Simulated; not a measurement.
# Bi2Fe2O6, PBE +U: a self-consistent calculation at fixed positions

Program: an electronic-structure code (development build), plane waves with its own PAW datasets. The cell matches entry 2102913 of the Crystallography Open Database, at 1.034 times its volume per atom.

## Input

Lengths are in Å, energies in eV and positions fractional. Keys for the starting density, mixing and convergence are left out.

```yaml
crystal:
  lattice:
    - [2.83006542, 1.63393643, 4.6969201]
    - [-2.83006542, 1.63393643, 4.6969201]
    - [0.0, -3.26787286, 4.6969201]
  atoms:
    - { symbol: Bi, position: [0.0, 0.0, 0.0] }
    - { symbol: Bi, position: [0.5, 0.5, 0.5] }
    - { symbol: Fe, position: [0.22125, 0.22125, 0.22125] }
    - { symbol: Fe, position: [0.72125, 0.72125, 0.72125] }
    - { symbol: O, position: [0.40118, 0.52208, 0.93598] }
    - { symbol: O, position: [0.93598, 0.40118, 0.52208] }
    - { symbol: O, position: [0.52208, 0.93598, 0.40118] }
    - { symbol: O, position: [0.43598, 0.02208, 0.90118] }
    - { symbol: O, position: [0.02208, 0.90118, 0.43598] }
    - { symbol: O, position: [0.90118, 0.43598, 0.02208] }
kpoints:
  mp_grid: { grid: [4, 4, 4], shift: [0.0, 0.0, 0.0] }
magnetization:
  spin_polarized: true
scf:
  occupations: { method: fermi_dirac }
hamiltonian:
  pseudopotentials: { kind: paw }
  xc: pbe
  hubbard: { projectors: atomic, sites: [{ species: Fe, l: d, u_eff: 3.47 }] }
basis:
  ecutwfc: 420
```

## Result

- Free energy: -37152.5427 eV per cell, -3715.2543 eV per atom (its zero depends on the PAW datasets)
- Energy extrapolated to zero smearing: -37152.5426 eV per cell
- Valence electrons: 98
- k-points at the start of the run: 36 (the crystal's symmetry wasn't imposed)
- Spin: collinear
- Total spin moment of the cell: about 0.0 μB

Electrons near each atom are the smooth valence density's integral over a sphere (radii in Å: Bi 1.40, Fe 1.40, O 0.95). The spheres may overlap, only waves up to 11 Å⁻¹ are summed, and the values aren't ionic charges. The spin moments are the program's own, from other spheres that don't overlap.

| Atom | Electrons | Spin moment, μB |
|---|---|---|
| Bi 1 | 12.59 | 0.00 |
| Bi 2 | 12.59 | 0.00 |
| Fe 3 | 15.67 | 3.74 |
| Fe 4 | 15.67 | -3.74 |
| O 5 | 5.65 | 0.05 |
| O 6 | 5.65 | 0.05 |
| O 7 | 5.65 | 0.05 |
| O 8 | 5.65 | -0.05 |
| O 9 | 5.65 | -0.05 |
| O 10 | 5.65 | -0.05 |

Long-wave Fourier components of the smooth valence density, as its integral over the cell times exp(-iG·r), in electrons:

| h k l | d, Å | Re | Im |
|---|---|---|---|
| 0 1 1 | 4.024 | -10.1 | -15.7 |
| 1 0 1 | 4.024 | -10.1 | -15.7 |
| 1 1 0 | 4.024 | -10.1 | -15.7 |
| 2 1 1 | 2.861 | 26.7 | 8.26 |
| 1 2 1 | 2.861 | 26.7 | 8.26 |
| 1 1 2 | 2.861 | 26.7 | 8.26 |
| 1 -1 0 | 2.830 | 26.7 | 0.00 |
| 1 0 -1 | 2.830 | 26.7 | 0.00 |
| 0 1 -1 | 2.830 | 26.7 | 0.00 |
| 2 0 1 | 2.424 | -8.38 | 6.80 |
| 0 2 1 | 2.424 | 8.38 | -6.80 |
| 1 0 2 | 2.424 | 8.38 | -6.80 |
| 2 1 0 | 2.424 | 8.38 | -6.80 |
| 0 1 2 | 2.424 | -8.38 | 6.80 |

This state isn't known to be the ground state.
